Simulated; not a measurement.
# Se4SnCdCu2, PBEsol: a self-consistent calculation at fixed positions

Program: an electronic-structure code (development build), plane waves with its own PAW datasets. The cell matches entry 1531985 of the Crystallography Open Database, at 0.989 times its volume per atom.

## Input

Lengths are in Å, energies in eV and positions fractional. Keys for the starting density, mixing and convergence are left out.

```yaml
crystal:
  lattice:
    - [0.0, 5.811238, 0.0]
    - [5.811238, 0.0, 0.0]
    - [2.905619, 2.905619, -5.679995]
  atoms:
    - { symbol: Se, position: [0.39975, 0.39975, 0.7247] }
    - { symbol: Se, position: [0.60025, 0.12445, 0.2753] }
    - { symbol: Se, position: [0.87555, 0.87555, 0.7247] }
    - { symbol: Se, position: [0.12445, 0.60025, 0.2753] }
    - { symbol: Sn, position: [0.5, 0.5, 0.0] }
    - { symbol: Cd, position: [0.0, 0.0, 0.0] }
    - { symbol: Cu, position: [0.75, 0.25, 0.5] }
    - { symbol: Cu, position: [0.25, 0.75, 0.5] }
kpoints:
  mp_grid: { grid: [4, 4, 3], shift: [0.0, 0.0, 0.5] }
magnetization:
  spin_polarized: false
scf:
  occupations: { method: gaussian, width: 0.0639 }
  lower_state_search: "off"
hamiltonian:
  pseudopotentials: { kind: paw }
  xc: pbesol
basis:
  ecutwfc: 420
```

## Result

- Free energy: -49010.7557 eV per cell, -6126.3445 eV per atom (its zero depends on the PAW datasets)
- Energy extrapolated to zero smearing: -49010.7557 eV per cell
- Valence electrons: 136
- k-points at the start of the run: 17
- Spin: not polarised

Electrons near each atom are the smooth valence density's integral over a sphere (radii in Å: Se 1.40, Sn 1.40, Cd 1.40, Cu 1.40). The spheres may overlap, only waves up to 11 Å⁻¹ are summed, and the values aren't ionic charges.

| Atom | Electrons |
|---|---|
| Se 1 | 15.13 |
| Se 2 | 15.13 |
| Se 3 | 15.13 |
| Se 4 | 15.13 |
| Sn 5 | 12.38 |
| Cd 6 | 18.70 |
| Cu 7 | 18.60 |
| Cu 8 | 18.60 |

Long-wave Fourier components of the smooth valence density, as its integral over the cell times exp(-iG·r), in electrons:

| h k l | d, Å | Re | Im |
|---|---|---|---|
| 0 0 1 | 5.680 | -14.7 | 0.00 |
| 0 1 0 | 5.174 | 3.23 | 0.00 |
| 1 0 0 | 5.174 | 3.23 | 0.00 |
| 0 1 1 | 5.174 | 3.23 | 0.00 |
| 1 0 1 | 5.174 | 3.23 | 0.00 |
| 1 1 1 | 4.109 | -6.50 | 0.00 |
| 1 -1 0 | 4.109 | -6.50 | 0.00 |
| 1 1 0 | 3.329 | 53.5 | 45.5 |
| 1 1 2 | 3.329 | 53.5 | -45.5 |
| 1 -1 1 | 3.329 | 53.5 | 45.5 |
| 1 -1 -1 | 3.329 | 53.5 | -45.5 |
| 0 1 -1 | 3.173 | 8.44 | 0.00 |
| 1 0 -1 | 3.173 | 8.44 | 0.00 |
| 0 1 2 | 3.173 | 8.44 | 0.00 |

This state isn't known to be the ground state.
